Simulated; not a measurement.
# Te4Zr2, PBE with spin-orbit coupling: a self-consistent calculation at fixed positions

Program: an electronic-structure code (development build), plane waves with its own PAW datasets. The cell is a known structure type with other elements put in, then strained and with its atoms displaced. It was generated, and needn't be a real material.

## Input

Lengths are in Å, energies in eV and positions fractional. Keys for the starting density, mixing and convergence are left out.

```yaml
crystal:
  lattice:
    - [4.008314, -0.086716, 0.002142]
    - [-0.086716, 4.185419, -0.070348]
    - [0.004869, -0.15989, 9.217699]
  atoms:
    - { symbol: Te, position: [0.972005, 0.444702, 0.659819] }
    - { symbol: Te, position: [0.548756, 0.976144, 0.398846] }
    - { symbol: Te, position: [0.03938, 0.927819, 0.986677] }
    - { symbol: Te, position: [0.541188, 0.495601, 0.007118] }
    - { symbol: Zr, position: [0.011806, 0.468369, 0.237876] }
    - { symbol: Zr, position: [0.525189, 0.922119, 0.722583] }
kpoints:
  mp_grid: { grid: [5, 4, 2], shift: [0.5, 0.0, 0.5] }
magnetization:
  noncollinear: true
  spin_orbit: true
scf:
  occupations: { method: fermi_dirac, width: 0.0216 }
hamiltonian:
  pseudopotentials: { kind: paw_fr }
  xc: pbe
basis:
  ecutwfc: 420
```

## Result

- Free energy: -36301.2327 eV per cell, -6050.2054 eV per atom (its zero depends on the PAW datasets)
- Energy extrapolated to zero smearing: -36301.2283 eV per cell
- Valence electrons: 88
- k-points at the start of the run: 20
- Spin: spinor wavefunctions, with every site's spin moment under 0.01 μB

Electrons near each atom are the smooth valence density's integral over a sphere (radii in Å: Te 1.40, Zr 1.40). The spheres may overlap, only waves up to 11 Å⁻¹ are summed, and the values aren't ionic charges.

| Atom | Electrons |
|---|---|
| Te 1 | 14.27 |
| Te 2 | 14.11 |
| Te 3 | 14.31 |
| Te 4 | 14.35 |
| Zr 5 | 9.89 |
| Zr 6 | 10.01 |

Long-wave Fourier components of the smooth valence density, as the integral over the cell of the density times exp(-iG·r), in electrons:

| h k l | d, Å | Re | Im |
|---|---|---|---|
| 0 0 1 | 9.214 | 8.66 | 4.19 |
| 0 0 2 | 4.607 | 6.52 | -2.65 |
| 0 1 0 | 4.181 | -1.42 | 4.77 |
| 1 0 0 | 4.006 | 0.46 | 6.36 |
| 0 1 -1 | 3.857 | -5.05 | 4.99 |
| 0 1 1 | 3.759 | -7.15 | 3.98 |
| 1 0 -1 | 3.674 | 5.40 | -6.37 |
| 1 0 1 | 3.674 | 3.43 | -1.27 |
| 0 1 -2 | 3.150 | 10.9 | -14.9 |
| 0 0 3 | 3.071 | 33.0 | -6.20 |
| 0 1 2 | 3.045 | 2.09 | 22.7 |
| 1 0 -2 | 3.023 | -6.61 | 13.5 |
| 1 0 2 | 3.023 | -7.31 | -13.9 |
| 1 -1 0 | 2.955 | -11.6 | 2.11 |

This state isn't known to be the ground state.
